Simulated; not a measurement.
# F6Tm5Te3, r2SCAN: a self-consistent calculation at fixed positions

Program: an electronic-structure code (development build), plane waves with its own PAW datasets. The cell is a stack of two films. It was generated, and needn't be a real material.

## Input

Lengths are in Å, energies in eV and positions fractional. Keys for the starting density, mixing and convergence are left out.

```yaml
crystal:
  lattice:
    - [5.311159, -0.040216, 0.116228]
    - [2.620313, 4.574773, 0.103419]
    - [0.327988, 0.145799, 15.140062]
  atoms:
    - { symbol: F, position: [0.386677, 0.073132, 0.301225] }
    - { symbol: F, position: [0.918886, 0.030467, 0.250848] }
    - { symbol: F, position: [0.643631, 0.878784, 0.06777] }
    - { symbol: F, position: [0.683688, 0.363769, 0.045281] }
    - { symbol: F, position: [0.17066, 0.389538, 0.091977] }
    - { symbol: F, position: [0.431794, 0.542021, 0.275011] }
    - { symbol: Tm, position: [0.541064, 0.199178, 0.170461] }
    - { symbol: Tm, position: [0.203461, 0.881288, 0.382221] }
    - { symbol: Te, position: [0.034319, 0.417027, 0.46875] }
    - { symbol: Te, position: [0.371519, 0.746129, 0.660538] }
    - { symbol: Te, position: [0.697048, 0.077718, 0.848089] }
    - { symbol: Tm, position: [0.713683, 0.069627, 0.566367] }
    - { symbol: Tm, position: [0.039479, 0.417543, 0.755507] }
    - { symbol: Tm, position: [0.365141, 0.744775, 0.945221] }
kpoints:
  mp_grid: { grid: [4, 4, 2], shift: [0.5, 0.5, 0.0] }
magnetization:
  spin_polarized: false
scf:
  occupations: { method: fermi_dirac }
  lower_state_search: standard
hamiltonian:
  pseudopotentials: { kind: paw }
  xc: r2scan
basis:
  ecutwfc: 500
```

## Result

- Free energy: -90471.9841 eV per cell, -6462.2846 eV per atom (its zero depends on the PAW datasets)
- Energy extrapolated to zero smearing: -90471.1748 eV per cell
- Valence electrons: 205
- k-points at the start of the run: 16
- Spin: not polarised

Electrons near each atom are the smooth valence density's integral over a sphere (radii in Å: F 0.96, Tm 1.40, Te 1.40). The spheres may overlap, only waves up to 11 Å⁻¹ are summed, and the values aren't ionic charges.

| Atom | Electrons |
|---|---|
| F 1 | 6.76 |
| F 2 | 6.73 |
| F 3 | 6.70 |
| F 4 | 6.70 |
| F 5 | 6.70 |
| F 6 | 6.72 |
| Tm 7 | 20.77 |
| Tm 8 | 20.86 |
| Te 9 | 14.20 |
| Te 10 | 14.17 |
| Te 11 | 14.14 |
| Tm 12 | 20.72 |
| Tm 13 | 20.72 |
| Tm 14 | 20.59 |

Long-wave Fourier components of the smooth valence density, as its integral over the cell times exp(-iG·r), in electrons:

| h k l | d, Å | Re | Im |
|---|---|---|---|
| 0 0 1 | 15.127 | -3.46 | -2.07 |
| 0 0 2 | 7.564 | -3.62 | -0.38 |
| 0 0 3 | 5.042 | -2.48 | -2.13 |
| 1 0 0 | 4.627 | -20.3 | -11.9 |
| 0 1 0 | 4.594 | 21.0 | -10.2 |
| 1 1 0 | 4.564 | 14.5 | 13.6 |
| 1 0 1 | 4.460 | -41.8 | 23.8 |
| 1 1 1 | 4.428 | 11.1 | -7.77 |
| 0 1 1 | 4.420 | -23.6 | -17.4 |
| 1 0 -1 | 4.391 | -19.2 | -9.92 |
| 0 1 -1 | 4.371 | -0.14 | 16.0 |
| 1 1 -1 | 4.313 | -9.75 | 16.2 |
| 1 0 2 | 3.998 | 26.8 | 29.3 |
| 1 1 2 | 3.993 | 39.9 | 7.98 |

This state isn't known to be the ground state.
